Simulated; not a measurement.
# As4Th2, PBEsol: a self-consistent calculation at fixed positions

Program: an electronic-structure code (development build), plane waves with its own PAW datasets. The cell matches entry 9008345 of the Crystallography Open Database, at 1.018 times its volume per atom.

## Input

Lengths are in Å, energies in eV and positions fractional. Keys for the starting density, mixing and convergence are left out.

```yaml
crystal:
  lattice:
    - [4.110835, 0.0, 0.0]
    - [0.0, 4.110835, 0.0]
    - [0.0, 0.0, 8.627119]
  atoms:
    - { symbol: As, position: [0.0, 0.0, 0.0] }
    - { symbol: As, position: [0.5, 0.5, 0.0] }
    - { symbol: As, position: [0.5, 0.0, 0.64] }
    - { symbol: As, position: [0.0, 0.5, 0.36] }
    - { symbol: Th, position: [0.5, 0.0, 0.28] }
    - { symbol: Th, position: [0.0, 0.5, 0.72] }
kpoints:
  mp_grid: { grid: [5, 5, 2], shift: [0.5, 0.5, 0.5] }
magnetization:
  spin_polarized: false
scf:
  occupations: { method: fermi_dirac, width: 0.1449 }
  lower_state_search: "off"
hamiltonian:
  pseudopotentials: { kind: paw }
  xc: pbesol
basis:
  ecutwfc: 420
```

## Result

- Free energy: -45370.7079 eV per cell, -7561.7847 eV per atom (its zero depends on the PAW datasets)
- Energy extrapolated to zero smearing: -45370.6270 eV per cell
- Valence electrons: 84
- k-points at the start of the run: 6
- Spin: not polarised

Electrons near each atom are the smooth valence density's integral over a sphere (radii in Å: As 1.40, Th 1.40). The spheres may overlap, only waves up to 11 Å⁻¹ are summed, and the values aren't ionic charges.

| Atom | Electrons |
|---|---|
| As 1 | 13.94 |
| As 2 | 13.94 |
| As 3 | 14.20 |
| As 4 | 14.20 |
| Th 5 | 8.54 |
| Th 6 | 8.54 |

Long-wave Fourier components of the smooth valence density, as its integral over the cell times exp(-iG·r), in electrons:

| h k l | d, Å | Re | Im |
|---|---|---|---|
| 0 0 1 | 8.627 | 6.36 | 0.00 |
| 0 0 2 | 4.314 | 7.26 | 0.00 |
| 0 1 1 | 3.711 | 0.00 | 6.90 |
| 0 1 -1 | 3.711 | 0.00 | -6.90 |
| 1 0 1 | 3.711 | 0.00 | -6.90 |
| 1 0 -1 | 3.711 | 0.00 | 6.90 |
| 0 1 2 | 2.976 | 0.00 | -17.0 |
| 0 1 -2 | 2.976 | 0.00 | 17.0 |
| 1 0 2 | 2.976 | 0.00 | 17.0 |
| 1 0 -2 | 2.976 | 0.00 | -17.0 |
| 1 1 0 | 2.907 | -7.11 | 0.00 |
| 1 -1 0 | 2.907 | -7.11 | 0.00 |
| 0 0 3 | 2.876 | 40.2 | 0.00 |
| 1 1 1 | 2.755 | 32.2 | 0.00 |

This state isn't known to be the ground state.
